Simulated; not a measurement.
# SmBRh3, a composed functional: a self-consistent calculation at fixed positions

Program: an electronic-structure code (development build), plane waves with its own PAW datasets. The cell is a known structure type with other elements put in, at an estimated volume. It was generated, and needn't be a real material.

## Input

Lengths are in Å, energies in eV and positions fractional. Keys for the starting density, mixing and convergence are left out.

```yaml
crystal:
  lattice:
    - [4.077027, 0.0, 0.0]
    - [0.0, 4.077027, 0.0]
    - [0.0, 0.0, 4.077027]
  atoms:
    - { symbol: Sm, position: [0.0, 0.0, 0.0] }
    - { symbol: B, position: [0.5, 0.5, 0.5] }
    - { symbol: Rh, position: [0.0, 0.5, 0.5] }
    - { symbol: Rh, position: [0.5, 0.0, 0.5] }
    - { symbol: Rh, position: [0.5, 0.5, 0.0] }
kpoints:
  mp_grid: { grid: [3, 3, 3], shift: [0, 0, 0] }
magnetization:
  spin_polarized: false
scf:
  occupations: { method: fermi_dirac }
hamiltonian:
  pseudopotentials: { kind: paw }
  xc: { preset: r2scan0, exx: 0.111 }
basis:
  ecutwfc: 500
```

## Result

The hybrid ran on the mesh above. Its free energy and density were then corrected to a 5×5×5 mesh, by adding the change that an r2SCAN run showed between the two meshes.

- Free energy: -27654.8006 eV per cell, -5530.9601 eV per atom (its zero depends on the PAW datasets)
- Valence electrons: 70
- Spin: not polarised

Electrons near each atom are the smooth valence density's integral over a sphere (radii in Å: Sm 1.40, B 1.15, Rh 1.40). The spheres may overlap, only waves up to 11 Å⁻¹ are summed, and the values aren't ionic charges.

| Atom | Electrons |
|---|---|
| Sm 1 | 13.95 |
| B 2 | 3.70 |
| Rh 3 | 16.74 |
| Rh 4 | 16.74 |
| Rh 5 | 16.74 |

Long-wave Fourier components of the smooth valence density, as its integral over the cell times exp(-iG·r), in electrons:

| h k l | d, Å | Re | Im |
|---|---|---|---|
| 0 0 1 | 4.077 | -3.95 | 0.00 |
| 0 1 0 | 4.077 | -3.97 | 0.00 |
| 1 0 0 | 4.077 | -3.95 | 0.00 |
| 0 1 1 | 2.883 | -0.82 | 0.00 |
| 0 1 -1 | 2.883 | -0.82 | 0.00 |
| 1 0 1 | 2.883 | -0.83 | 0.00 |
| 1 0 -1 | 2.883 | -0.83 | 0.00 |
| 1 1 0 | 2.883 | -0.84 | 0.00 |
| 1 -1 0 | 2.883 | -0.84 | 0.00 |
| 1 1 1 | 2.354 | 30.7 | 0.00 |
| 1 1 -1 | 2.354 | 30.7 | 0.00 |
| 1 -1 1 | 2.354 | 30.7 | 0.00 |
| 1 -1 -1 | 2.354 | 30.7 | 0.00 |
| 0 0 2 | 2.038 | 26.3 | 0.00 |

This state isn't known to be the ground state.
